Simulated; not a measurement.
# Dy2Sb4Ag2, PBE: a self-consistent calculation at fixed positions

Program: an electronic-structure code (development build), plane waves with its own PAW datasets. The cell is strained, with displaced atoms. It was generated, and needn't be a real material.

## Input

Lengths are in Å, energies in eV and positions fractional. Keys for the starting density, mixing and convergence are left out.

```yaml
crystal:
  lattice:
    - [4.174254, -0.049247, -0.016627]
    - [-0.049247, 4.102809, -0.044565]
    - [-0.040751, -0.109223, 10.465511]
  atoms:
    - { symbol: Dy, position: [0.257447, 0.243933, 0.271582] }
    - { symbol: Dy, position: [0.733421, 0.741122, 0.728762] }
    - { symbol: Sb, position: [0.247087, 0.254818, 0.807112] }
    - { symbol: Sb, position: [0.731262, 0.738741, 0.186031] }
    - { symbol: Ag, position: [0.728148, 0.286288, 0.995942] }
    - { symbol: Ag, position: [0.266457, 0.766791, 0.010044] }
    - { symbol: Sb, position: [0.72531, 0.275028, 0.491655] }
    - { symbol: Sb, position: [0.260797, 0.7306, 0.501936] }
kpoints:
  mp_grid: { grid: [4, 5, 2], shift: [0.0, 0.0, 0.0] }
magnetization:
  spin_polarized: false
scf:
  occupations: { method: fermi_dirac }
  lower_state_search: "off"
hamiltonian:
  pseudopotentials: { kind: paw }
  xc: pbe
basis:
  ecutwfc: 420
```

## Result

- Free energy: -62326.5817 eV per cell, -7790.8227 eV per atom (its zero depends on the PAW datasets)
- Energy extrapolated to zero smearing: -62325.8464 eV per cell
- Valence electrons: 138
- k-points at the start of the run: 22
- Spin: not polarised

Electrons near each atom are the smooth valence density's integral over a sphere (radii in Å: Dy 1.40, Sb 1.40, Ag 1.40). The spheres may overlap, only waves up to 11 Å⁻¹ are summed, and the values aren't ionic charges.

| Atom | Electrons |
|---|---|
| Dy 1 | 18.01 |
| Dy 2 | 18.00 |
| Sb 3 | 13.26 |
| Sb 4 | 13.31 |
| Ag 5 | 18.16 |
| Ag 6 | 18.16 |
| Sb 7 | 13.28 |
| Sb 8 | 13.28 |

Long-wave Fourier components of the smooth valence density, as its integral over the cell times exp(-iG·r), in electrons:

| h k l | d, Å | Re | Im |
|---|---|---|---|
| 0 0 1 | 10.463 | 13.6 | -1.03 |
| 0 0 2 | 5.232 | 6.97 | -0.94 |
| 1 0 0 | 4.173 | -9.57 | -0.32 |
| 0 1 0 | 4.101 | -6.28 | 0.32 |
| 1 0 -1 | 3.887 | 8.78 | -0.11 |
| 1 0 1 | 3.865 | -11.3 | 1.15 |
| 0 1 -1 | 3.846 | 9.66 | 1.77 |
| 0 1 1 | 3.791 | -8.01 | -0.44 |
| 0 0 3 | 3.488 | 0.77 | -3.97 |
| 1 0 -2 | 3.276 | -19.4 | -0.52 |
| 0 1 -2 | 3.262 | -27.1 | 0.68 |
| 1 0 2 | 3.249 | 13.9 | 1.60 |
| 0 1 2 | 3.195 | 20.1 | 1.00 |
| 1 -1 0 | 2.961 | 1.29 | -5.17 |

This state isn't known to be the ground state.
